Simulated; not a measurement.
# Cl12Os4, a composed functional: a self-consistent calculation at fixed positions

Program: an electronic-structure code (development build), plane waves with its own PAW datasets. The cell is a known structure type with other elements put in, then strained and with its atoms displaced. It was generated, and needn't be a real material.

## Input

Lengths are in Å, energies in eV and positions fractional. Keys for the starting density, mixing and convergence are left out.

```yaml
crystal:
  lattice:
    - [10.580756, -0.064457, -0.071165]
    - [-0.034337, 5.613831, -0.005207]
    - [-0.041087, -0.005643, 6.097916]
  atoms:
    - { symbol: Cl, position: [0.601687, 0.260707, 0.602151] }
    - { symbol: Cl, position: [0.9018, 0.248823, 0.577963] }
    - { symbol: Cl, position: [0.101598, 0.743282, 0.421116] }
    - { symbol: Cl, position: [0.399165, 0.754376, 0.394275] }
    - { symbol: Os, position: [0.249282, 0.011898, 0.238991] }
    - { symbol: Os, position: [0.252756, 0.484588, 0.253321] }
    - { symbol: Os, position: [0.749424, 0.972669, 0.738402] }
    - { symbol: Os, position: [0.749988, 0.517367, 0.754969] }
    - { symbol: Cl, position: [0.411683, 0.248984, 0.086112] }
    - { symbol: Cl, position: [0.092813, 0.24472, 0.106621] }
    - { symbol: Cl, position: [0.908084, 0.751061, 0.884382] }
    - { symbol: Cl, position: [0.581441, 0.744831, 0.892893] }
    - { symbol: Cl, position: [0.245332, 0.251056, 0.558517] }
    - { symbol: Cl, position: [0.747417, 0.749998, 0.418823] }
    - { symbol: Cl, position: [0.249775, 0.735608, 0.95151] }
    - { symbol: Cl, position: [0.747575, 0.240965, 0.024916] }
kpoints:
  mp_grid: { grid: [2, 3, 3], shift: [0.5, 0.0, 0.0] }
magnetization:
  spin_polarized: false
scf:
  occupations: { method: fermi_dirac, width: 0.0157 }
  lower_state_search: "off"
hamiltonian:
  pseudopotentials: { kind: paw }
  xc:
    exchange: { pbe: { weight: 1.0, kappa: 1.1, mu: 0.1599 } }
    correlation: lda
basis:
  ecutwfc: 420
```

## Result

- Free energy: -58575.4135 eV per cell, -3660.9633 eV per atom (its zero depends on the PAW datasets)
- Energy extrapolated to zero smearing: -58575.4124 eV per cell
- Valence electrons: 148
- k-points at the start of the run: 9
- Spin: not polarised

Electrons near each atom are the smooth valence density's integral over a sphere (radii in Å: Cl 1.28, Os 1.40). The spheres may overlap, only waves up to 11 Å⁻¹ are summed, and the values aren't ionic charges.

| Atom | Electrons |
|---|---|
| Cl 1 | 6.36 |
| Cl 2 | 6.25 |
| Cl 3 | 6.28 |
| Cl 4 | 6.38 |
| Os 5 | 15.12 |
| Os 6 | 15.17 |
| Os 7 | 15.15 |
| Os 8 | 15.19 |
| Cl 9 | 6.31 |
| Cl 10 | 6.42 |
| Cl 11 | 6.45 |
| Cl 12 | 6.30 |
| Cl 13 | 6.38 |
| Cl 14 | 6.33 |
| Cl 15 | 6.38 |
| Cl 16 | 6.44 |

Long-wave Fourier components of the smooth valence density, as its integral over the cell times exp(-iG·r), in electrons:

| h k l | d, Å | Re | Im |
|---|---|---|---|
| 1 0 0 | 10.579 | -0.51 | -0.36 |
| 0 0 1 | 6.098 | -0.21 | 0.81 |
| 0 1 0 | 5.614 | -0.67 | 1.44 |
| 1 0 -1 | 5.314 | 57.3 | -1.13 |
| 2 0 0 | 5.290 | -57.7 | -0.33 |
| 1 0 1 | 5.252 | -60.4 | -1.20 |
| 1 -1 0 | 4.984 | 5.05 | 0.71 |
| 1 1 0 | 4.934 | -3.93 | 0.01 |
| 0 1 -1 | 4.134 | 4.74 | 0.17 |
| 0 1 1 | 4.126 | -4.54 | -1.15 |
| 2 0 -1 | 4.023 | 0.34 | 0.12 |
| 2 0 1 | 3.969 | 1.80 | 1.11 |
| 2 -1 0 | 3.873 | 0.81 | 1.09 |
| 1 -1 -1 | 3.868 | -1.76 | -2.29 |

This state isn't known to be the ground state.
